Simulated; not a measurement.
# GdSn, r2SCAN: a self-consistent calculation at fixed positions

Program: an electronic-structure code (development build), plane waves with its own PAW datasets. The cell is a known structure type with other elements put in, at an estimated volume. It was generated, and needn't be a real material.

## Input

Lengths are in Å, energies in eV and positions fractional. Keys for the starting density, mixing and convergence are left out.

```yaml
crystal:
  lattice:
    - [0.0, 3.037013, 3.037013]
    - [3.037013, 0.0, 3.037013]
    - [3.037013, 3.037013, 0.0]
  atoms:
    - { symbol: Gd, position: [0.0, 0.0, 0.0] }
    - { symbol: Sn, position: [0.5, 0.5, 0.5] }
kpoints:
  mp_grid: { grid: [5, 5, 5], shift: [0.0, 0.0, 0.0] }
magnetization:
  spin_polarized: false
scf:
  occupations: { method: fermi_dirac, width: 0.0448 }
  lower_state_search: standard
hamiltonian:
  pseudopotentials: { kind: paw }
  xc: r2scan
basis:
  ecutwfc: 500
```

## Result

- Free energy: -15377.6480 eV per cell, -7688.8240 eV per atom (its zero depends on the PAW datasets)
- Energy extrapolated to zero smearing: -15377.6338 eV per cell
- Valence electrons: 32
- k-points at the start of the run: 63 (the crystal's symmetry wasn't imposed)
- Spin: not polarised

Electrons near each atom are the smooth valence density's integral over a sphere (radii in Å: Gd 1.40, Sn 1.40). The spheres may overlap, only waves up to 11 Å⁻¹ are summed, and the values aren't ionic charges.

| Atom | Electrons |
|---|---|
| Gd 1 | 15.89 |
| Sn 2 | 12.46 |

Long-wave Fourier components of the smooth valence density, as its integral over the cell times exp(-iG·r), in electrons:

| h k l | d, Å | Re | Im |
|---|---|---|---|
| 0 0 1 | 3.507 | 2.56 | 0.00 |
| 0 1 0 | 3.507 | 2.56 | 0.00 |
| 1 0 0 | 3.507 | 2.56 | 0.00 |
| 1 1 1 | 3.507 | 2.56 | 0.00 |
| 0 1 1 | 3.037 | 18.8 | 0.00 |
| 1 0 1 | 3.037 | 18.8 | 0.00 |
| 1 1 0 | 3.037 | 18.8 | 0.00 |
| 0 1 -1 | 2.147 | 13.0 | 0.00 |
| 1 0 -1 | 2.147 | 13.0 | 0.00 |
| 1 1 2 | 2.147 | 13.0 | 0.00 |
| 1 2 1 | 2.147 | 13.0 | 0.00 |
| 1 -1 0 | 2.147 | 13.0 | 0.00 |
| 2 1 1 | 2.147 | 13.0 | 0.00 |
| 0 1 2 | 1.831 | 1.18 | 0.00 |

This state isn't known to be the ground state.
